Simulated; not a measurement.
# EuF3Cs, PBE +U with spin-orbit coupling: a self-consistent calculation at fixed positions

Program: an electronic-structure code (development build), plane waves with its own PAW datasets. The cell is a known structure type with other elements put in, at an estimated volume. It was generated, and needn't be a real material.

## Input

Lengths are in Å, energies in eV and positions fractional. Keys for the starting density, mixing and convergence are left out.

```yaml
crystal:
  lattice:
    - [5.02347785, 0.0, 0.0]
    - [0.0, 5.02347785, 0.0]
    - [0.0, 0.0, 5.02347785]
  atoms:
    - { symbol: Eu, position: [0.0, 0.0, 0.0] }
    - { symbol: F, position: [0.5, 0.0, 0.0] }
    - { symbol: F, position: [0.0, 0.5, 0.0] }
    - { symbol: F, position: [0.0, 0.0, 0.5] }
    - { symbol: Cs, position: [0.5, 0.5, 0.5] }
kpoints:
  mp_grid: { grid: [4, 4, 4], shift: [0.5, 0.5, 0.5] }
magnetization:
  noncollinear: true
  spin_orbit: true
scf:
  occupations: { method: gaussian, width: 0.0413 }
hamiltonian:
  pseudopotentials: { kind: paw_fr }
  xc: pbe
  hubbard:
    projectors: all-electron-ortho-atomic
    sites: [{ species: Eu, l: f, u_eff: 4.09 }]
basis:
  ecutwfc: 420
```

## Result

- Free energy: -16876.6558 eV per cell, -3375.3312 eV per atom (its zero depends on the PAW datasets)
- Energy extrapolated to zero smearing: -16876.6459 eV per cell
- Valence electrons: 47
- k-points at the start of the run: 32 (the crystal's symmetry wasn't imposed)
- Spin: spinor wavefunctions, with every site's spin moment under 0.01 μB

Electrons near each atom are the smooth valence density's integral over a sphere (radii in Å: Eu 1.40, F 0.96, Cs 1.40). The spheres may overlap, only waves up to 11 Å⁻¹ are summed, and the values aren't ionic charges.

| Atom | Electrons |
|---|---|
| Eu 1 | 14.67 |
| F 2 | 6.66 |
| F 3 | 6.66 |
| F 4 | 6.66 |
| Cs 5 | 6.67 |

Eigenvalues of the Hubbard occupation matrices (spin and orbital together):

- Eu 1 4f: 0.00 0.00 0.00 0.00 0.00 0.00 0.37 0.37 1.00 1.00 1.00 1.00 1.00 1.00

Long-wave Fourier components of the smooth valence density, as its integral over the cell times exp(-iG·r), in electrons:

| h k l | d, Å | Re | Im |
|---|---|---|---|
| 0 0 1 | 5.024 | 14.0 | 0.00 |
| 0 1 0 | 5.024 | 14.0 | 0.00 |
| 1 0 0 | 5.024 | 14.0 | 0.00 |
| 0 1 1 | 3.552 | 9.04 | 0.00 |
| 0 1 -1 | 3.552 | 9.04 | 0.00 |
| 1 0 1 | 3.552 | 9.04 | 0.00 |
| 1 0 -1 | 3.552 | 9.04 | 0.00 |
| 1 1 0 | 3.552 | 9.04 | 0.00 |
| 1 -1 0 | 3.552 | 9.04 | 0.00 |
| 1 1 1 | 2.900 | -9.63 | 0.00 |
| 1 1 -1 | 2.900 | -9.63 | 0.00 |
| 1 -1 1 | 2.900 | -9.63 | 0.00 |
| 1 -1 -1 | 2.900 | -9.63 | 0.00 |
| 0 0 2 | 2.512 | 25.0 | 0.00 |

A later search on this cell and these settings reached a state 1436 meV per atom lower, so the state above isn't the ground state.
